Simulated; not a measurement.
# Si2LuPt2, a composed functional: a self-consistent calculation at fixed positions

Program: an electronic-structure code (development build), plane waves with its own PAW datasets. The cell matches entry 1538219 of the Crystallography Open Database, at 1.025 times its volume per atom.

## Input

Lengths are in Å, energies in eV and positions fractional. Keys for the starting density, mixing and convergence are left out.

```yaml
crystal:
  lattice:
    - [0.0, 4.128589, 0.0]
    - [4.128589, 0.0, 0.0]
    - [2.064294, 2.064294, -5.009866]
  atoms:
    - { symbol: Si, position: [0.37, 0.37, 0.26] }
    - { symbol: Si, position: [0.63, 0.63, 0.74] }
    - { symbol: Lu, position: [0.0, 0.0, 0.0] }
    - { symbol: Pt, position: [0.75, 0.25, 0.5] }
    - { symbol: Pt, position: [0.25, 0.75, 0.5] }
kpoints:
  mp_grid: { grid: [5, 5, 4], shift: [0.5, 0.5, 0.5] }
magnetization:
  spin_polarized: false
scf:
  occupations: { method: gaussian, width: 0.0223 }
  lower_state_search: "off"
hamiltonian:
  pseudopotentials: { kind: paw }
  xc:
    exchange: { pbe: { weight: 1.0, kappa: 0.577, mu: 0.1842 } }
    correlation: pbesol
basis:
  ecutwfc: 420
```

## Result

- Free energy: -40907.5311 eV per cell, -8181.5062 eV per atom (its zero depends on the PAW datasets)
- Energy extrapolated to zero smearing: -40907.5305 eV per cell
- Valence electrons: 69
- k-points at the start of the run: 30
- Spin: not polarised

Electrons near each atom are the smooth valence density's integral over a sphere (radii in Å: Si 1.40, Lu 1.40, Pt 1.40). The spheres may overlap, only waves up to 11 Å⁻¹ are summed, and the values aren't ionic charges.

| Atom | Electrons |
|---|---|
| Si 1 | 3.94 |
| Si 2 | 3.94 |
| Lu 3 | 22.76 |
| Pt 4 | 17.39 |
| Pt 5 | 17.39 |

Long-wave Fourier components of the smooth valence density, as its integral over the cell times exp(-iG·r), in electrons:

| h k l | d, Å | Re | Im |
|---|---|---|---|
| 0 0 1 | 5.010 | -8.71 | 0.00 |
| 1 0 1 | 3.817 | 16.8 | 0.00 |
| 0 1 0 | 3.817 | 16.8 | 0.00 |
| 0 1 1 | 3.817 | 16.8 | 0.00 |
| 1 0 0 | 3.817 | 16.8 | 0.00 |
| 1 1 1 | 2.919 | -2.42 | 0.00 |
| 1 -1 0 | 2.919 | -2.41 | 0.00 |
| 1 0 2 | 2.597 | 16.6 | 0.00 |
| 0 1 2 | 2.597 | 16.6 | 0.00 |
| 0 1 -1 | 2.597 | 16.6 | 0.00 |
| 1 0 -1 | 2.597 | 16.6 | 0.00 |
| 1 1 2 | 2.522 | 33.2 | 0.00 |
| 1 1 0 | 2.522 | 33.2 | 0.00 |
| 1 -1 1 | 2.522 | 33.2 | 0.00 |

This state isn't known to be the ground state.
